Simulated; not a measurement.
# ErO8V2K3, PBE: a self-consistent calculation at fixed positions

Program: an electronic-structure code (development build), plane waves with its own PAW datasets. The cell is a known structure type with other elements put in, then strained and with its atoms displaced. It was generated, and needn't be a real material.

## Input

Lengths are in Å, energies in eV and positions fractional. Keys for the starting density, mixing and convergence are left out.

```yaml
crystal:
  lattice:
    - [5.914255, 0.023343, 0.040818]
    - [-2.936912, 5.046215, 0.044943]
    - [0.05283, 0.097668, 7.641305]
  atoms:
    - { symbol: Er, position: [0.001448, 0.003491, 0.49892] }
    - { symbol: O, position: [0.668968, 0.331786, 0.036708] }
    - { symbol: O, position: [0.329855, 0.663994, 0.961261] }
    - { symbol: V, position: [0.658624, 0.333561, 0.256583] }
    - { symbol: V, position: [0.335459, 0.665329, 0.746036] }
    - { symbol: K, position: [0.996555, 0.999006, 0.998379] }
    - { symbol: O, position: [0.352695, 0.178796, 0.327813] }
    - { symbol: O, position: [0.830227, 0.176006, 0.330315] }
    - { symbol: O, position: [0.82335, 0.648869, 0.332769] }
    - { symbol: O, position: [0.174151, 0.346447, 0.675343] }
    - { symbol: O, position: [0.169287, 0.818292, 0.66833] }
    - { symbol: O, position: [0.65999, 0.831819, 0.668379] }
    - { symbol: K, position: [0.665086, 0.336852, 0.704653] }
    - { symbol: K, position: [0.334305, 0.668247, 0.293047] }
kpoints:
  mp_grid: { grid: [4, 4, 3], shift: [0.5, 0.5, 0.5] }
magnetization:
  spin_polarized: false
scf:
  occupations: { method: fermi_dirac }
  lower_state_search: "off"
hamiltonian:
  pseudopotentials: { kind: paw }
  xc: pbe
basis:
  ecutwfc: 420
```

## Result

- Free energy: -27078.4025 eV per cell, -1934.1716 eV per atom (its zero depends on the PAW datasets)
- Energy extrapolated to zero smearing: -27078.0603 eV per cell
- Valence electrons: 123
- k-points at the start of the run: 24
- Spin: not polarised

Electrons near each atom are the smooth valence density's integral over a sphere (radii in Å: Er 1.40, O 0.95, V 1.40, K 1.40). The spheres may overlap, only waves up to 11 Å⁻¹ are summed, and the values aren't ionic charges.

| Atom | Electrons |
|---|---|
| Er 1 | 20.23 |
| O 2 | 5.67 |
| O 3 | 5.71 |
| V 4 | 15.05 |
| V 5 | 14.92 |
| K 6 | 7.79 |
| O 7 | 5.81 |
| O 8 | 5.71 |
| O 9 | 5.74 |
| O 10 | 5.74 |
| O 11 | 5.73 |
| O 12 | 5.73 |
| K 13 | 7.86 |
| K 14 | 7.86 |

Long-wave Fourier components of the smooth valence density, as its integral over the cell times exp(-iG·r), in electrons:

| h k l | d, Å | Re | Im |
|---|---|---|---|
| 0 0 1 | 7.639 | -22.8 | 0.06 |
| 1 0 0 | 5.122 | 5.77 | 0.10 |
| 1 -1 0 | 5.088 | 6.73 | 0.17 |
| 0 1 0 | 5.056 | 5.41 | -0.54 |
| 1 0 1 | 4.304 | 1.58 | 0.35 |
| 0 1 1 | 4.267 | -33.2 | 0.05 |
| 1 -1 -1 | 4.237 | 1.97 | 0.35 |
| 1 -1 1 | 4.232 | -33.6 | 0.20 |
| 1 0 -1 | 4.206 | -32.6 | -1.01 |
| 0 1 -1 | 4.168 | 2.01 | 0.45 |
| 0 0 2 | 3.819 | -14.0 | 0.72 |
| 1 0 2 | 3.099 | 27.5 | 0.60 |
| 0 1 2 | 3.086 | 27.4 | -0.10 |
| 1 -1 -2 | 3.056 | 25.8 | -0.14 |

This state isn't known to be the ground state.
